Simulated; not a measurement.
# Zn2Hg2, r2SCAN: a self-consistent calculation at fixed positions

Program: an electronic-structure code (development build), plane waves with its own PAW datasets. The cell is a known structure type with other elements put in, at an estimated volume, with no exact symmetry. It was generated, and needn't be a real material.

## Input

Lengths are in Å, energies in eV and positions fractional. Keys for the starting density, mixing and convergence are left out.

```yaml
crystal:
  lattice:
    - [1.99925662, 3.44338106, 0.0508377]
    - [-2.08102334, 3.4905892, 0.03753066]
    - [0.0213164, 0.08173081, 6.0132618]
  atoms:
    - { symbol: Zn, position: [0.330683, 0.334998, 0.998463] }
    - { symbol: Zn, position: [0.660131, 0.670425, 0.503981] }
    - { symbol: Hg, position: [0.338152, 0.343689, 0.386441] }
    - { symbol: Hg, position: [0.667801, 0.665204, 0.88457] }
kpoints:
  mp_grid: { grid: [5, 5, 3], shift: [0.5, 0.0, 0.0] }
magnetization:
  spin_polarized: false
scf:
  occupations: { method: methfessel_paxton, width: 0.2853 }
  lower_state_search: "off"
hamiltonian:
  pseudopotentials: { kind: paw }
  xc: r2scan
basis:
  ecutwfc: 500
```

## Result

- Free energy: -34304.4465 eV per cell, -8576.1116 eV per atom (its zero depends on the PAW datasets)
- Energy extrapolated to zero smearing: -34304.4475 eV per cell
- Valence electrons: 64
- k-points at the start of the run: 38
- Spin: not polarised

Electrons near each atom are the smooth valence density's integral over a sphere (radii in Å: Zn 1.40, Hg 1.40). The spheres may overlap, only waves up to 11 Å⁻¹ are summed, and the values aren't ionic charges.

| Atom | Electrons |
|---|---|
| Zn 1 | 11.70 |
| Zn 2 | 11.74 |
| Hg 3 | 18.88 |
| Hg 4 | 18.90 |

Long-wave Fourier components of the smooth valence density, as its integral over the cell times exp(-iG·r), in electrons:

| h k l | d, Å | Re | Im |
|---|---|---|---|
| 0 0 1 | 6.012 | -0.13 | 0.53 |
| 0 1 0 | 3.552 | -24.0 | 0.57 |
| 1 0 0 | 3.480 | -23.5 | 0.00 |
| 1 1 0 | 3.465 | -21.6 | 0.49 |
| 0 1 1 | 3.068 | -14.1 | 1.55 |
| 0 1 -1 | 3.049 | 14.5 | 1.14 |
| 1 0 1 | 3.038 | -13.6 | 1.79 |
| 1 1 1 | 3.037 | 14.0 | -3.00 |
| 0 0 2 | 3.006 | 20.1 | 24.5 |
| 1 0 -1 | 2.987 | 15.0 | 1.58 |
| 1 1 -1 | 2.969 | -15.5 | -1.11 |
| 0 1 2 | 2.303 | -8.24 | -9.93 |
| 1 1 2 | 2.301 | -8.96 | -8.28 |
| 1 0 2 | 2.297 | -8.30 | -9.79 |

This state isn't known to be the ground state.
